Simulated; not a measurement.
# F12Cr4Rb, PBE: a self-consistent calculation at fixed positions

Program: an electronic-structure code (development build), plane waves with its own PAW datasets. The system is an isolated atom, molecule or cluster in a periodic box.

## Input

Lengths are in Å, energies in eV and positions fractional. Keys for the starting density, mixing and convergence are left out.

```yaml
crystal:
  lattice:
    - [14.514629, 0.0, 0.0]
    - [0.0, 14.246422, 0.0]
    - [0.0, 0.0, 13.854546]
  atoms:
    - { symbol: F, position: [0.521690784, 0.358751364, 0.620880014] }
    - { symbol: F, position: [0.484258583, 0.582062874, 0.685249329] }
    - { symbol: F, position: [0.3418956, 0.472893785, 0.529710996] }
    - { symbol: F, position: [0.671447005, 0.395773673, 0.587025655] }
    - { symbol: F, position: [0.634848002, 0.621064081, 0.638149969] }
    - { symbol: F, position: [0.703300006, 0.569724534, 0.413574559] }
    - { symbol: F, position: [0.385901497, 0.447640227, 0.378245064] }
    - { symbol: F, position: [0.608680773, 0.510283686, 0.310835894] }
    - { symbol: F, position: [0.57564593, 0.319147231, 0.471797335] }
    - { symbol: Cr, position: [0.614768075, 0.302285738, 0.577666407] }
    - { symbol: Rb, position: [0.525655856, 0.518591935, 0.493835428] }
    - { symbol: F, position: [0.576291905, 0.653552147, 0.354302333] }
    - { symbol: F, position: [0.36617231, 0.599161286, 0.414970992] }
    - { symbol: F, position: [0.501381862, 0.697714262, 0.590312285] }
    - { symbol: Cr, position: [0.543941386, 0.671817947, 0.689164106] }
    - { symbol: Cr, position: [0.296699994, 0.496437608, 0.427541959] }
    - { symbol: Cr, position: [0.673519132, 0.597699789, 0.310942259] }
kpoints:
  mp_grid: { grid: [1, 1, 1], shift: [0.0, 0.0, 0.0] }
magnetization:
  spin_polarized: false
scf:
  occupations: { method: cold, width: 0.0351 }
  lower_state_search: "off"
hamiltonian:
  pseudopotentials: { kind: paw }
  xc: pbe
total_charge: -1
basis:
  ecutwfc: 420
```

## Result

- Free energy: -26464.7159 eV per cell, -1556.7480 eV per atom (its zero depends on the PAW datasets)
- Energy extrapolated to zero smearing: -26464.7110 eV per cell
- Valence electrons: 150
- k-points at the start of the run: 1
- Spin: not polarised

Electrons near each atom are the smooth valence density's integral over a sphere (radii in Å: F 0.96, Cr 1.40, Rb 1.40). The spheres may overlap, only waves up to 11 Å⁻¹ are summed, and the values aren't ionic charges.

| Atom | Electrons |
|---|---|
| F 1 | 6.77 |
| F 2 | 6.91 |
| F 3 | 6.84 |
| F 4 | 6.86 |
| F 5 | 6.78 |
| F 6 | 6.92 |
| F 7 | 6.82 |
| F 8 | 6.89 |
| F 9 | 6.84 |
| Cr 10 | 16.51 |
| Rb 11 | 7.49 |
| F 12 | 6.74 |
| F 13 | 6.71 |
| F 14 | 6.91 |
| Cr 15 | 17.03 |
| Cr 16 | 15.81 |
| Cr 17 | 16.71 |

Long-wave Fourier components of the smooth valence density, as its integral over the cell times exp(-iG·r), in electrons:

| h k l | d, Å | Re | Im |
|---|---|---|---|
| 1 0 0 | 14.515 | -105 | 26.7 |
| 0 1 0 | 14.246 | -107 | 16.4 |
| 0 0 1 | 13.854 | -105 | 0.03 |
| 1 1 0 | 10.167 | 66.9 | -23.7 |
| 1 -1 0 | 10.167 | 73.4 | 2.51 |
| 1 0 1 | 10.022 | 68.1 | -22.9 |
| 1 0 -1 | 10.022 | 75.1 | 0.33 |
| 0 1 1 | 9.932 | 78.7 | 11.6 |
| 0 1 -1 | 9.932 | 71.1 | -11.4 |
| 1 1 1 | 8.197 | -48.9 | 10.4 |
| 1 1 -1 | 8.197 | -54.7 | -9.43 |
| 1 -1 1 | 8.197 | -46.9 | -9.67 |
| 1 -1 -1 | 8.197 | -41.1 | 9.40 |
| 2 0 0 | 7.257 | 18.3 | -39.7 |

This state isn't known to be the ground state.
